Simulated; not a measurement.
# GdS4, a composed functional: a self-consistent calculation at fixed positions

Program: an electronic-structure code (development build), plane waves with its own PAW datasets. The system is an isolated atom, molecule or cluster in a periodic box.

## Input

Lengths are in Å, energies in eV and positions fractional. Keys for the starting density, mixing and convergence are left out.

```yaml
crystal:
  lattice:
    - [15.186227, 0.0, 0.0]
    - [0.0, 15.491568, 0.0]
    - [0.0, 0.0, 15.277692]
  atoms:
    - { symbol: Gd, position: [0.515220623, 0.513344824, 0.462334479] }
    - { symbol: S, position: [0.632439999, 0.639684643, 0.415354771] }
    - { symbol: S, position: [0.474027919, 0.536554742, 0.634640499] }
    - { symbol: S, position: [0.587118271, 0.360315357, 0.436873744] }
    - { symbol: S, position: [0.367560001, 0.530815469, 0.365359501] }
kpoints:
  mp_grid: { grid: [1, 1, 1], shift: [0.0, 0.0, 0.0] }
magnetization:
  spin_polarized: false
scf:
  occupations: { method: gaussian, width: 0.019 }
  lower_state_search: "off"
hamiltonian:
  pseudopotentials: { kind: paw }
  xc: { exchange: rpbe, correlation: pbe }
basis:
  ecutwfc: 420
```

## Result

- Free energy: -12954.3979 eV per cell, -2590.8796 eV per atom (its zero depends on the PAW datasets)
- Energy extrapolated to zero smearing: -12954.3824 eV per cell
- Valence electrons: 42
- k-points at the start of the run: 1
- Spin: not polarised

Electrons near each atom are the smooth valence density's integral over a sphere (radii in Å: Gd 1.40, S 1.32). The spheres may overlap, only waves up to 11 Å⁻¹ are summed, and the values aren't ionic charges.

| Atom | Electrons |
|---|---|
| Gd 1 | 15.75 |
| S 2 | 4.91 |
| S 3 | 4.92 |
| S 4 | 4.95 |
| S 5 | 4.93 |

Long-wave Fourier components of the smooth valence density, as its integral over the cell times exp(-iG·r), in electrons:

| h k l | d, Å | Re | Im |
|---|---|---|---|
| 0 1 0 | 15.492 | -36.2 | 3.92 |
| 0 0 1 | 15.278 | -35.0 | -9.28 |
| 1 0 0 | 15.186 | -35.8 | 3.74 |
| 0 1 1 | 10.878 | 30.8 | 4.51 |
| 0 1 -1 | 10.878 | 29.4 | -9.87 |
| 1 1 0 | 10.845 | 31.3 | -3.75 |
| 1 -1 0 | 10.845 | 31.4 | 1.49 |
| 1 0 1 | 10.771 | 31.4 | 1.86 |
| 1 0 -1 | 10.771 | 29.0 | -10.9 |
| 1 1 1 | 8.843 | -26.3 | -0.63 |
| 1 1 -1 | 8.843 | -26.3 | 8.52 |
| 1 -1 1 | 8.843 | -26.7 | -4.76 |
| 1 -1 -1 | 8.843 | -26.5 | 5.72 |
| 0 2 0 | 7.746 | 23.5 | -7.05 |

This state isn't known to be the ground state.
